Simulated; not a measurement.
# RhNaS2, PBE: a self-consistent calculation at fixed positions

Program: an electronic-structure code (development build), plane waves with its own PAW datasets. The cell is a known structure type with other elements put in, then strained and with its atoms displaced. It was generated, and needn't be a real material.

## Input

Lengths are in Å, energies in eV and positions fractional. Keys for the starting density, mixing and convergence are left out.

```yaml
crystal:
  lattice:
    - [1.787758, 3.09806, -0.068287]
    - [-1.685296, 3.038903, -0.067667]
    - [-1.720677, 0.838024, 6.956264]
  atoms:
    - { symbol: Rh, position: [0.015268, 0.978796, 0.013585] }
    - { symbol: Na, position: [0.567845, 0.912489, 0.491193] }
    - { symbol: S, position: [0.205679, 0.521336, 0.790579] }
    - { symbol: S, position: [0.744017, 0.48701, 0.197589] }
kpoints:
  mp_grid: { grid: [6, 6, 3], shift: [0.5, 0.5, 0.0] }
magnetization:
  spin_polarized: false
scf:
  occupations: { method: fermi_dirac }
  lower_state_search: "off"
hamiltonian:
  pseudopotentials: { kind: paw }
  xc: pbe
basis:
  ecutwfc: 420
```

## Result

- Free energy: -9695.6759 eV per cell, -2423.9190 eV per atom (its zero depends on the PAW datasets)
- Energy extrapolated to zero smearing: -9695.6688 eV per cell
- Valence electrons: 38
- k-points at the start of the run: 54
- Spin: not polarised

Electrons near each atom are the smooth valence density's integral over a sphere (radii in Å: Rh 1.40, Na 1.40, S 1.32). The spheres may overlap, only waves up to 11 Å⁻¹ are summed, and the values aren't ionic charges.

| Atom | Electrons |
|---|---|
| Rh 1 | 16.31 |
| Na 2 | 8.31 |
| S 3 | 5.31 |
| S 4 | 5.46 |

Long-wave Fourier components of the smooth valence density, as its integral over the cell times exp(-iG·r), in electrons:

| h k l | d, Å | Re | Im |
|---|---|---|---|
| 0 0 1 | 6.973 | 10.1 | -1.62 |
| 0 0 2 | 3.487 | 13.2 | -1.68 |
| 1 1 0 | 3.052 | 4.09 | -0.43 |
| 1 0 0 | 3.024 | 5.27 | 1.87 |
| 1 0 -1 | 2.959 | 11.7 | -3.76 |
| 0 1 1 | 2.939 | 3.10 | -3.29 |
| 1 1 1 | 2.907 | 12.1 | -0.15 |
| 0 1 0 | 2.881 | 10.9 | 4.95 |
| 1 1 -1 | 2.697 | 20.0 | 2.03 |
| 1 0 1 | 2.620 | 18.9 | -3.29 |
| 0 1 2 | 2.563 | 17.0 | 3.56 |
| 1 0 -2 | 2.498 | 1.44 | 3.61 |
| 0 1 -1 | 2.452 | 2.66 | -0.93 |
| 1 1 2 | 2.422 | 1.03 | -2.93 |

This state isn't known to be the ground state.
